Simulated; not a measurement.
# CdF2B4V4, a composed functional: a self-consistent calculation at fixed positions

Program: an electronic-structure code (development build), plane waves with its own PAW datasets. The cell is a stack of two films. It was generated, and needn't be a real material.

## Input

Lengths are in Å, energies in eV and positions fractional. Keys for the starting density, mixing and convergence are left out.

```yaml
crystal:
  lattice:
    - [3.41085, -0.011872, 0.031342]
    - [-0.968124, 3.249928, 0.093977]
    - [0.100997, 0.351373, 10.877921]
  atoms:
    - { symbol: Cd, position: [0.728066, 0.297716, 0.284196], spin: 0.0 }
    - { symbol: F, position: [0.727533, 0.295628, 0.040848], spin: 0.0 }
    - { symbol: F, position: [0.037503, 0.964807, 0.201879], spin: 0.0 }
    - { symbol: B, position: [0.406008, 0.163207, 0.533915], spin: 0.0 }
    - { symbol: B, position: [0.396462, 0.656517, 0.855269], spin: 0.0 }
    - { symbol: B, position: [0.88672, 0.147349, 0.463616], spin: 0.0 }
    - { symbol: B, position: [0.865461, 0.639783, 0.783133], spin: 0.0 }
    - { symbol: V, position: [0.391765, 0.647275, 0.408852], spin: 2.0 }
    - { symbol: V, position: [0.402377, 0.158184, 0.729106], spin: 2.0 }
    - { symbol: V, position: [0.878221, 0.650762, 0.590789], spin: 2.0 }
    - { symbol: V, position: [0.893951, 0.139641, 0.909611], spin: 2.0 }
kpoints:
  mp_grid: { grid: [6, 6, 2], shift: [0.0, 0.5, 0.5] }
magnetization:
  spin_polarized: true
scf:
  occupations: { method: fermi_dirac }
hamiltonian:
  pseudopotentials: { kind: paw }
  xc: { exchange: r2scan, correlation: pbe }
basis:
  ecutwfc: 500
```

## Result

- Free energy: -22177.9549 eV per cell, -2016.1777 eV per atom (its zero depends on the PAW datasets)
- Energy extrapolated to zero smearing: -22177.8586 eV per cell
- Valence electrons: 98
- k-points at the start of the run: 36
- Spin: collinear
- Total spin moment of the cell: about 0.0 μB

Electrons near each atom are the smooth valence density's integral over a sphere (radii in Å: Cd 1.40, F 0.96, B 1.15, V 1.40). The spheres may overlap, only waves up to 11 Å⁻¹ are summed, and the values aren't ionic charges. The spin moments are the program's own, from other spheres that don't overlap.

| Atom | Electrons | Spin moment, μB |
|---|---|---|
| Cd 1 | 19.29 | 0.00 |
| F 2 | 6.81 | 0.00 |
| F 3 | 6.77 | 0.00 |
| B 4 | 3.40 | 0.00 |
| B 5 | 3.20 | 0.00 |
| B 6 | 3.40 | 0.00 |
| B 7 | 3.42 | 0.00 |
| V 8 | 12.96 | 0.00 |
| V 9 | 12.98 | -0.01 |
| V 10 | 12.95 | 0.01 |
| V 11 | 13.29 | 0.01 |

Long-wave Fourier components of the smooth valence density, as its integral over the cell times exp(-iG·r), in electrons:

| h k l | d, Å | Re | Im |
|---|---|---|---|
| 0 0 1 | 10.860 | -10.8 | -3.08 |
| 0 0 2 | 5.430 | -10.8 | 10.9 |
| 0 0 3 | 3.620 | 7.81 | 11.0 |
| 1 0 0 | 3.264 | 1.53 | 19.6 |
| 0 1 0 | 3.241 | -0.47 | -17.7 |
| 0 1 1 | 3.162 | 6.67 | -9.59 |
| 1 0 1 | 3.157 | 17.3 | 6.10 |
| 1 0 -1 | 3.095 | -1.59 | 6.13 |
| 0 1 -1 | 3.053 | 15.5 | -19.7 |
| 0 1 2 | 2.865 | -0.11 | 10.6 |
| 1 0 2 | 2.843 | 4.79 | -6.66 |
| 1 0 -2 | 2.754 | 4.52 | 6.52 |
| 1 -1 0 | 2.729 | -9.97 | -9.96 |
| 0 0 4 | 2.715 | 5.27 | -0.90 |

This state isn't known to be the ground state.
